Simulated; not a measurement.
# FeO3Sr, r2SCAN +U: a self-consistent calculation at fixed positions

Program: an electronic-structure code (development build), plane waves with its own PAW datasets. The cell is a known structure type with other elements put in, at an estimated volume. It was generated, and needn't be a real material.

## Input

Lengths are in Å, energies in eV and positions fractional. Keys for the starting density, mixing and convergence are left out.

```yaml
crystal:
  lattice:
    - [3.85156882, 0.0, 0.0]
    - [0.0, 3.85156882, 0.0]
    - [0.0, 0.0, 3.85156882]
  atoms:
    - { symbol: Fe, position: [0.0, 0.0, 0.0], spin: 4.0 }
    - { symbol: O, position: [0.5, 0.0, 0.0] }
    - { symbol: O, position: [0.0, 0.5, 0.0] }
    - { symbol: O, position: [0.0, 0.0, 0.5] }
    - { symbol: Sr, position: [0.5, 0.5, 0.5] }
kpoints:
  mp_grid: { grid: [5, 5, 5], shift: [0.5, 0.5, 0.5] }
magnetization:
  spin_polarized: true
scf:
  occupations: { method: fermi_dirac }
hamiltonian:
  pseudopotentials: { kind: paw }
  xc: r2scan
  hubbard:
    projectors: all-electron-ortho-atomic
    sites: [{ species: Fe, l: d, u_eff: 2.9 }]
basis:
  ecutwfc: 500
```

## Result

- Free energy: -9748.7572 eV per cell, -1949.7514 eV per atom (its zero depends on the PAW datasets)
- Energy extrapolated to zero smearing: -9748.7448 eV per cell
- Valence electrons: 44
- k-points at the start of the run: 10
- Spin: collinear
- Total spin moment of the cell: about 4.1 μB

Electrons near each atom are the smooth valence density's integral over a sphere (radii in Å: Fe 1.40, O 0.95, Sr 1.40). The spheres may overlap, only waves up to 11 Å⁻¹ are summed, and the values aren't ionic charges. The spin moments are the program's own, from other spheres that don't overlap.

| Atom | Electrons | Spin moment, μB |
|---|---|---|
| Fe 1 | 16.47 | 3.54 |
| O 2 | 5.73 | 0.06 |
| O 3 | 5.73 | 0.06 |
| O 4 | 5.73 | 0.06 |
| Sr 5 | 8.05 | 0.00 |

Eigenvalues of the Hubbard occupation matrices (spin up; spin down):

- Fe 1 3d: 0.88 0.88 1.00 1.00 1.00; 0.16 0.16 0.16 0.28 0.28

Long-wave Fourier components of the smooth valence density, as its integral over the cell times exp(-iG·r), in electrons:

| h k l | d, Å | Re | Im |
|---|---|---|---|
| 0 0 1 | 3.852 | 11.6 | 0.00 |
| 0 1 0 | 3.852 | 11.6 | 0.00 |
| 1 0 0 | 3.852 | 11.6 | 0.00 |
| 0 1 1 | 2.724 | 10.3 | 0.00 |
| 0 1 -1 | 2.724 | 10.3 | 0.00 |
| 1 0 1 | 2.724 | 10.3 | 0.00 |
| 1 0 -1 | 2.724 | 10.3 | 0.00 |
| 1 1 0 | 2.724 | 10.3 | 0.00 |
| 1 -1 0 | 2.724 | 10.3 | 0.00 |
| 1 1 1 | 2.224 | -4.27 | 0.00 |
| 1 1 -1 | 2.224 | -4.27 | 0.00 |
| 1 -1 1 | 2.224 | -4.27 | 0.00 |
| 1 -1 -1 | 2.224 | -4.27 | 0.00 |
| 0 0 2 | 1.926 | 18.7 | 0.00 |

This state isn't known to be the ground state.
